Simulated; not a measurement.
# Si4O8, a composed functional: a self-consistent calculation at fixed positions

Program: an electronic-structure code (development build), plane waves with its own PAW datasets. The cell matches entry 9002782 of the Crystallography Open Database, at 0.985 times its volume per atom.

## Input

Lengths are in Å, energies in eV and positions fractional. Keys for the starting density, mixing and convergence are left out.

```yaml
crystal:
  lattice:
    - [4.0765412, 0.0, 0.0]
    - [0.0, 5.02100127, 0.0]
    - [0.0, 0.0, 4.47215574]
  atoms:
    - { symbol: Si, position: [0.0, 0.1522, 0.25] }
    - { symbol: Si, position: [0.5, 0.3478, 0.75] }
    - { symbol: Si, position: [0.0, 0.8478, 0.75] }
    - { symbol: Si, position: [0.5, 0.6522, 0.25] }
    - { symbol: O, position: [0.7336, 0.6245, 0.9186] }
    - { symbol: O, position: [0.7664, 0.8755, 0.4186] }
    - { symbol: O, position: [0.2336, 0.8755, 0.0814] }
    - { symbol: O, position: [0.2664, 0.6245, 0.5814] }
    - { symbol: O, position: [0.2664, 0.3755, 0.0814] }
    - { symbol: O, position: [0.2336, 0.1245, 0.5814] }
    - { symbol: O, position: [0.7664, 0.1245, 0.9186] }
    - { symbol: O, position: [0.7336, 0.3755, 0.4186] }
kpoints:
  mp_grid: { grid: [5, 4, 4], shift: [0.5, 0.0, 0.0] }
magnetization:
  spin_polarized: false
scf:
  occupations: { method: fermi_dirac }
  lower_state_search: "off"
hamiltonian:
  pseudopotentials: { kind: paw }
  xc: { exchange: { slater: 0.85, pbe: 0.15 }, correlation: vwn5 }
basis:
  ecutwfc: 420
```

## Result

- Free energy: -6939.3174 eV per cell, -578.2764 eV per atom (its zero depends on the PAW datasets)
- Energy extrapolated to zero smearing: -6939.3174 eV per cell
- Valence electrons: 64
- k-points at the start of the run: 27
- Spin: not polarised

Electrons near each atom are the smooth valence density's integral over a sphere (radii in Å: Si 1.40, O 0.95). The spheres may overlap, only waves up to 11 Å⁻¹ are summed, and the values aren't ionic charges.

| Atom | Electrons |
|---|---|
| Si 1 | 6.47 |
| Si 2 | 6.47 |
| Si 3 | 6.47 |
| Si 4 | 6.47 |
| O 5 | 5.98 |
| O 6 | 5.98 |
| O 7 | 5.98 |
| O 8 | 5.98 |
| O 9 | 5.98 |
| O 10 | 5.98 |
| O 11 | 5.98 |
| O 12 | 5.98 |

Long-wave Fourier components of the smooth valence density, as its integral over the cell times exp(-iG·r), in electrons:

| h k l | d, Å | Re | Im |
|---|---|---|---|
| 1 1 0 | 3.165 | 5.06 | 0.00 |
| 1 -1 0 | 3.165 | 5.06 | 0.00 |
| 1 1 1 | 2.583 | -0.52 | 0.00 |
| 1 1 -1 | 2.583 | 0.52 | 0.00 |
| 1 -1 1 | 2.583 | 0.52 | 0.00 |
| 1 -1 -1 | 2.583 | -0.52 | 0.00 |
| 0 2 0 | 2.510 | -0.45 | 0.00 |
| 0 0 2 | 2.236 | 13.8 | 0.00 |
| 0 2 1 | 2.189 | 12.6 | 0.00 |
| 0 2 -1 | 2.189 | -12.6 | 0.00 |
| 2 0 0 | 2.038 | -24.2 | 0.00 |
| 1 0 2 | 1.960 | -20.5 | 0.00 |
| 1 0 -2 | 1.960 | 20.5 | 0.00 |
| 1 2 1 | 1.929 | 20.4 | 0.00 |

This state isn't known to be the ground state.
